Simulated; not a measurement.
# FeF6Rb2Ta, HSE06: a self-consistent calculation at fixed positions

Program: an electronic-structure code (development build), plane waves with its own PAW datasets. The cell is a known structure type with other elements put in, at an estimated volume. It was generated, and needn't be a real material.

## Input

Lengths are in Å, energies in eV and positions fractional. Keys for the starting density, mixing and convergence are left out.

```yaml
crystal:
  lattice:
    - [0.0, 4.219856, 4.219856]
    - [4.219856, 0.0, 4.219856]
    - [4.219856, 4.219856, 0.0]
  atoms:
    - { symbol: Fe, position: [0.0, 0.0, 0.0] }
    - { symbol: F, position: [0.7716, 0.2284, 0.2284] }
    - { symbol: F, position: [0.2284, 0.7716, 0.2284] }
    - { symbol: F, position: [0.2284, 0.7716, 0.7716] }
    - { symbol: F, position: [0.7716, 0.2284, 0.7716] }
    - { symbol: F, position: [0.2284, 0.2284, 0.7716] }
    - { symbol: F, position: [0.7716, 0.7716, 0.2284] }
    - { symbol: Rb, position: [0.25, 0.25, 0.25] }
    - { symbol: Rb, position: [0.75, 0.75, 0.75] }
    - { symbol: Ta, position: [0.5, 0.5, 0.5] }
kpoints:
  mp_grid: { grid: [2, 2, 2], shift: [0, 0, 0] }
magnetization:
  spin_polarized: false
scf:
  occupations: { method: gaussian, width: 0.0744 }
hamiltonian:
  pseudopotentials: { kind: paw }
  xc: hse06
basis:
  ecutwfc: 420
```

## Result

The hybrid ran on the mesh above. Its free energy and density were then corrected to a 4×4×4 mesh, by adding the change that a PBE run showed between the two meshes.

- Free energy: -25801.8775 eV per cell, -2580.1877 eV per atom (its zero depends on the PAW datasets)
- Valence electrons: 89
- k-points at the start of the run: 3
- Spin: not polarised

Electrons near each atom are the smooth valence density's integral over a sphere (radii in Å: Fe 1.40, F 0.96, Rb 1.40, Ta 1.40). The spheres may overlap, only waves up to 11 Å⁻¹ are summed, and the values aren't ionic charges.

| Atom | Electrons |
|---|---|
| Fe 1 | 16.46 |
| F 2 | 6.77 |
| F 3 | 6.77 |
| F 4 | 6.77 |
| F 5 | 6.77 |
| F 6 | 6.77 |
| F 7 | 6.77 |
| Rb 8 | 7.48 |
| Rb 9 | 7.48 |
| Ta 10 | 10.98 |

Long-wave Fourier components of the smooth valence density, as its integral over the cell times exp(-iG·r), in electrons:

| h k l | d, Å | Re | Im |
|---|---|---|---|
| 0 0 1 | 4.873 | 9.32 | 0.00 |
| 0 1 0 | 4.873 | 9.32 | 0.00 |
| 1 0 0 | 4.873 | 9.32 | 0.00 |
| 1 1 1 | 4.873 | 9.32 | 0.00 |
| 0 1 1 | 4.220 | 23.3 | 0.00 |
| 1 0 1 | 4.220 | 23.3 | 0.00 |
| 1 1 0 | 4.220 | 23.3 | 0.00 |
| 0 1 -1 | 2.984 | 16.0 | 0.00 |
| 1 0 -1 | 2.984 | 16.0 | 0.00 |
| 1 1 2 | 2.984 | 16.0 | 0.00 |
| 1 -1 0 | 2.984 | 16.0 | 0.00 |
| 1 2 1 | 2.984 | 16.0 | 0.00 |
| 2 1 1 | 2.984 | 16.0 | 0.00 |
| 0 1 2 | 2.545 | 3.65 | 0.00 |

This state isn't known to be the ground state.
